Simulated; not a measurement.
# SrPd2, r2SCAN: a self-consistent calculation at fixed positions

Program: an electronic-structure code (development build), plane waves with its own PAW datasets. The system is an isolated atom, molecule or cluster in a periodic box.

## Input

Lengths are in Å, energies in eV and positions fractional. Keys for the starting density, mixing and convergence are left out.

```yaml
crystal:
  lattice:
    - [16.83376, 0.0, 0.0]
    - [0.0, 16.83376, 0.0]
    - [0.0, 0.0, 16.83376]
  atoms:
    - { symbol: Sr, position: [0.5, 0.5, 0.5] }
    - { symbol: Pd, position: [0.65035112, 0.4232752, 0.568880101], spin: 1 }
    - { symbol: Pd, position: [0.493057372, 0.330637337, 0.566131654], spin: 1 }
kpoints:
  mp_grid: { grid: [1, 1, 1], shift: [0.0, 0.0, 0.0] }
magnetization:
  spin_polarized: true
scf:
  occupations: { method: fermi_dirac, width: 0.0634 }
hamiltonian:
  pseudopotentials: { kind: paw }
  xc: r2scan
basis:
  ecutwfc: 500
```

## Result

- Free energy: -17520.9223 eV per cell, -5840.3074 eV per atom (its zero depends on the PAW datasets)
- Energy extrapolated to zero smearing: -17520.9222 eV per cell
- Valence electrons: 46
- k-points at the start of the run: 1
- Spin: collinear, with every site's spin moment under 0.01 μB

Electrons near each atom are the smooth valence density's integral over a sphere (radii in Å: Sr 1.40, Pd 1.40). The spheres may overlap, only waves up to 11 Å⁻¹ are summed, and the values aren't ionic charges.

| Atom | Electrons |
|---|---|
| Sr 1 | 7.95 |
| Pd 2 | 17.04 |
| Pd 3 | 17.04 |

Long-wave Fourier components of the smooth valence density, as its integral over the cell times exp(-iG·r), in electrons:

| h k l | d, Å | Re | Im |
|---|---|---|---|
| 0 0 1 | 16.834 | -41.9 | 14.8 |
| 0 1 0 | 16.834 | -33.9 | -24.1 |
| 1 0 0 | 16.834 | -37.7 | 13.8 |
| 0 1 1 | 11.903 | 40.7 | 11.5 |
| 0 1 -1 | 11.903 | 21.5 | 31.7 |
| 1 0 1 | 11.903 | 28.9 | -23.9 |
| 1 0 -1 | 11.903 | 40.2 | -0.82 |
| 1 1 0 | 11.903 | 32.7 | 7.98 |
| 1 -1 0 | 11.903 | 20.8 | -32.7 |
| 1 1 1 | 9.719 | -33.0 | 2.49 |
| 1 1 -1 | 9.719 | -27.0 | -17.0 |
| 1 -1 1 | 9.719 | -6.25 | 34.2 |
| 1 -1 -1 | 9.719 | -32.5 | 24.5 |
| 0 0 2 | 8.417 | 31.1 | -25.7 |

This state isn't known to be the ground state.
